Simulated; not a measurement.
# KEu2NiO5, a composed functional: a self-consistent calculation at fixed positions

Program: an electronic-structure code (development build), plane waves with its own PAW datasets. The cell is a known structure type with other elements put in, then strained and with its atoms displaced. It was generated, and needn't be a real material.

## Input

Lengths are in Å, energies in eV and positions fractional. Keys for the starting density, mixing and convergence are left out.

```yaml
crystal:
  lattice:
    - [-0.095476, 6.088933, 0.074791]
    - [3.668152, -0.062001, -0.035392]
    - [1.839924, 2.939931, -6.016416]
  atoms:
    - { symbol: K, position: [0.016462, 0.979253, 0.998944] }
    - { symbol: Eu, position: [0.716323, 0.207176, 0.600146] }
    - { symbol: Eu, position: [0.305341, 0.792111, 0.391992] }
    - { symbol: Ni, position: [0.484554, 0.450346, 0.029581] }
    - { symbol: O, position: [0.138034, 0.352542, 0.287253] }
    - { symbol: O, position: [0.567981, 0.367617, 0.311486] }
    - { symbol: O, position: [0.8551, 0.634025, 0.707494] }
    - { symbol: O, position: [0.436349, 0.630635, 0.690943] }
    - { symbol: O, position: [0.508584, 0.973753, 0.992764] }
kpoints:
  mp_grid: { grid: [4, 5, 3], shift: [0.0, 0.0, 0.0] }
magnetization:
  spin_polarized: false
scf:
  occupations: { method: fermi_dirac }
  lower_state_search: "off"
hamiltonian:
  pseudopotentials: { kind: paw }
  xc: { exchange: { pbe: 0.65, slater: 0.35 }, correlation: lyp }
basis:
  ecutwfc: 420
```

## Result

- Free energy: -27450.9229 eV per cell, -3050.1025 eV per atom (its zero depends on the PAW datasets)
- Energy extrapolated to zero smearing: -27450.1875 eV per cell
- Valence electrons: 91
- k-points at the start of the run: 31
- Spin: not polarised

Electrons near each atom are the smooth valence density's integral over a sphere (radii in Å: K 1.40, Eu 1.40, Ni 1.38, O 0.95). The spheres may overlap, only waves up to 11 Å⁻¹ are summed, and the values aren't ionic charges.

| Atom | Electrons |
|---|---|
| K 1 | 7.82 |
| Eu 2 | 14.85 |
| Eu 3 | 14.84 |
| Ni 4 | 18.08 |
| O 5 | 5.60 |
| O 6 | 5.59 |
| O 7 | 5.59 |
| O 8 | 5.54 |
| O 9 | 5.70 |

Long-wave Fourier components of the smooth valence density, as its integral over the cell times exp(-iG·r), in electrons:

| h k l | d, Å | Re | Im |
|---|---|---|---|
| 0 0 1 | 6.034 | -0.22 | -3.29 |
| 1 0 0 | 5.487 | -25.3 | -1.22 |
| 1 0 1 | 5.382 | -26.7 | 0.66 |
| 0 1 1 | 3.526 | -5.73 | -0.14 |
| 0 1 0 | 3.491 | -10.4 | -3.15 |
| 1 0 -1 | 3.393 | 9.60 | -5.66 |
| 1 0 2 | 3.319 | 7.10 | 2.64 |
| 1 -1 0 | 3.186 | -1.14 | -1.86 |
| 1 1 1 | 3.096 | -3.05 | 3.48 |
| 2 0 1 | 3.043 | 25.5 | -3.53 |
| 0 0 2 | 3.017 | 12.6 | -4.36 |
| 1 -1 -1 | 2.851 | 25.9 | -1.50 |
| 1 -1 1 | 2.785 | 25.8 | -5.87 |
| 1 1 2 | 2.758 | 25.7 | 0.53 |

This state isn't known to be the ground state.
